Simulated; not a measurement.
# Se4Cr3, PBE: a self-consistent calculation at fixed positions

Program: an electronic-structure code (development build), plane waves with its own PAW datasets. The cell is a slab in vacuum. It was generated, and needn't be a real material.

## Input

Lengths are in Å, energies in eV and positions fractional. Keys for the starting density, mixing and convergence are left out.

```yaml
crystal:
  lattice:
    - [8.703325, 0.0, 0.0]
    - [-2.246851, 6.032095, 0.0]
    - [0.0, 0.0, 15.254553]
  atoms:
    - { symbol: Se, position: [0.143343, 0.408649, 0.071005] }
    - { symbol: Se, position: [0.547457, 0.442363, 0.10427] }
    - { symbol: Cr, position: [0.444261, 0.746846, 0.046481] }
    - { symbol: Cr, position: [0.270505, 0.120046, 0.13006] }
    - { symbol: Se, position: [0.978138, 0.820974, 0.153297] }
    - { symbol: Se, position: [0.720876, 0.033265, 0.024539] }
    - { symbol: Cr, position: [0.850257, 0.431735, 0.087662] }
kpoints:
  mp_grid: { grid: [3, 3, 1], shift: [0.5, 0.5, 0.0] }
magnetization:
  spin_polarized: false
scf:
  occupations: { method: fermi_dirac }
  lower_state_search: "off"
hamiltonian:
  pseudopotentials: { kind: paw }
  xc: pbe
basis:
  ecutwfc: 420
```

## Result

- Free energy: -32001.0085 eV per cell, -4571.5726 eV per atom (its zero depends on the PAW datasets)
- Energy extrapolated to zero smearing: -32000.5337 eV per cell
- Valence electrons: 106
- k-points at the start of the run: 5
- Spin: not polarised

Electrons near each atom are the smooth valence density's integral over a sphere (radii in Å: Se 1.40, Cr 1.40). The spheres may overlap, only waves up to 11 Å⁻¹ are summed, and the values aren't ionic charges.

| Atom | Electrons |
|---|---|
| Se 1 | 14.85 |
| Se 2 | 14.90 |
| Cr 3 | 12.80 |
| Cr 4 | 12.78 |
| Se 5 | 14.81 |
| Se 6 | 14.84 |
| Cr 7 | 12.86 |

Long-wave Fourier components of the smooth valence density, as its integral over the cell times exp(-iG·r), in electrons:

| h k l | d, Å | Re | Im |
|---|---|---|---|
| 0 0 1 | 15.255 | 85.3 | -52.8 |
| 1 0 0 | 8.156 | 0.99 | 2.73 |
| 0 0 2 | 7.627 | 38.0 | -76.1 |
| 1 0 1 | 7.192 | -6.91 | -1.81 |
| 1 0 -1 | 7.192 | 0.14 | 10.8 |
| 0 1 0 | 6.032 | -7.70 | -4.13 |
| 1 -1 0 | 5.942 | 4.93 | 2.45 |
| 0 1 1 | 5.609 | -8.94 | 0.55 |
| 0 1 -1 | 5.609 | -6.16 | -10.4 |
| 1 0 2 | 5.571 | -15.7 | 3.74 |
| 1 0 -2 | 5.571 | -7.29 | 13.0 |
| 1 -1 1 | 5.537 | -14.8 | 0.89 |
| 1 -1 -1 | 5.537 | 12.6 | 21.4 |
| 0 0 3 | 5.085 | -5.67 | -64.2 |

This state isn't known to be the ground state.
